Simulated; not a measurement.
# Li2Cr2Tm6, PBE +U: a self-consistent calculation at fixed positions

Program: an electronic-structure code (development build), plane waves with its own PAW datasets. The cell is a known structure type with other elements put in, at an estimated volume. It was generated, and needn't be a real material.

## Input

Lengths are in Å, energies in eV and positions fractional. Keys for the starting density, mixing and convergence are left out.

```yaml
crystal:
  lattice:
    - [6.58428199, 0.0, 0.0]
    - [-3.292141, 5.70215909, 0.0]
    - [-3.292141, 1.90072003, 5.74237203]
  atoms:
    - { symbol: Li, position: [0.25, 0.75, 0.75] }
    - { symbol: Li, position: [0.75, 0.25, 0.25] }
    - { symbol: Cr, position: [0.0, 0.0, 0.0] }
    - { symbol: Cr, position: [0.5, 0.5, 0.5] }
    - { symbol: Tm, position: [0.1431, 0.25, 0.2499] }
    - { symbol: Tm, position: [0.75, 0.6432, 0.2499] }
    - { symbol: Tm, position: [0.3568, 0.8569, 0.2499] }
    - { symbol: Tm, position: [0.8569, 0.75, 0.7501] }
    - { symbol: Tm, position: [0.25, 0.3568, 0.7501] }
    - { symbol: Tm, position: [0.6432, 0.1431, 0.7501] }
kpoints:
  mp_grid: { grid: [4, 4, 3], shift: [0.0, 0.0, 0.5] }
magnetization:
  spin_polarized: true
scf:
  occupations: { method: fermi_dirac, width: 0.0105 }
hamiltonian:
  pseudopotentials: { kind: paw }
  xc: pbe
  hubbard:
    projectors: all-electron-ortho-atomic
    sites:
      - { species: Cr, l: d, u_eff: 6.22 }
      - { species: Tm, l: f, u_eff: 2.94 }
basis:
  ecutwfc: 420
```

## Result

- Free energy: -84613.9141 eV per cell, -8461.3914 eV per atom (its zero depends on the PAW datasets)
- Energy extrapolated to zero smearing: -84613.9123 eV per cell
- Valence electrons: 172
- k-points at the start of the run: 26
- Spin: collinear
- Total spin moment of the cell: about 12.7 μB

Electrons near each atom are the smooth valence density's integral over a sphere (radii in Å: Li 1.40, Cr 1.40, Tm 1.40). The spheres may overlap, only waves up to 11 Å⁻¹ are summed, and the values aren't ionic charges. The spin moments are the program's own, from other spheres that don't overlap.

| Atom | Electrons | Spin moment, μB |
|---|---|---|
| Li 1 | 2.82 | -0.10 |
| Li 2 | 2.82 | -0.10 |
| Cr 3 | 13.93 | 3.58 |
| Cr 4 | 13.93 | 3.57 |
| Tm 5 | 21.13 | 1.11 |
| Tm 6 | 21.13 | 1.11 |
| Tm 7 | 21.14 | 1.11 |
| Tm 8 | 21.13 | 1.11 |
| Tm 9 | 21.13 | 1.11 |
| Tm 10 | 21.14 | 1.11 |

Long-wave Fourier components of the smooth valence density, as its integral over the cell times exp(-iG·r), in electrons:

| h k l | d, Å | Re | Im |
|---|---|---|---|
| 0 0 1 | 5.742 | 0.07 | 0.00 |
| 0 1 0 | 5.413 | 0.02 | 0.00 |
| 1 0 -1 | 4.755 | 40.8 | 0.00 |
| 1 -1 0 | 4.755 | 40.8 | 0.00 |
| 0 1 1 | 4.755 | 40.8 | 0.00 |
| 0 1 -1 | 3.437 | 5.33 | 0.00 |
| 1 0 1 | 3.437 | 5.33 | 0.00 |
| 1 -1 -2 | 3.437 | 5.34 | 0.00 |
| 1 -2 -1 | 3.292 | -20.6 | 0.00 |
| 1 1 0 | 3.292 | -20.6 | 0.00 |
| 2 -1 -1 | 3.292 | -20.6 | 0.00 |
| 0 0 2 | 2.871 | -77.5 | 0.00 |
| 1 1 -1 | 2.856 | 68.0 | 0.00 |
| 1 -2 0 | 2.856 | -68.0 | 0.00 |

This state isn't known to be the ground state. An open f shell has many self-consistent states, and a run often ends in a higher one.
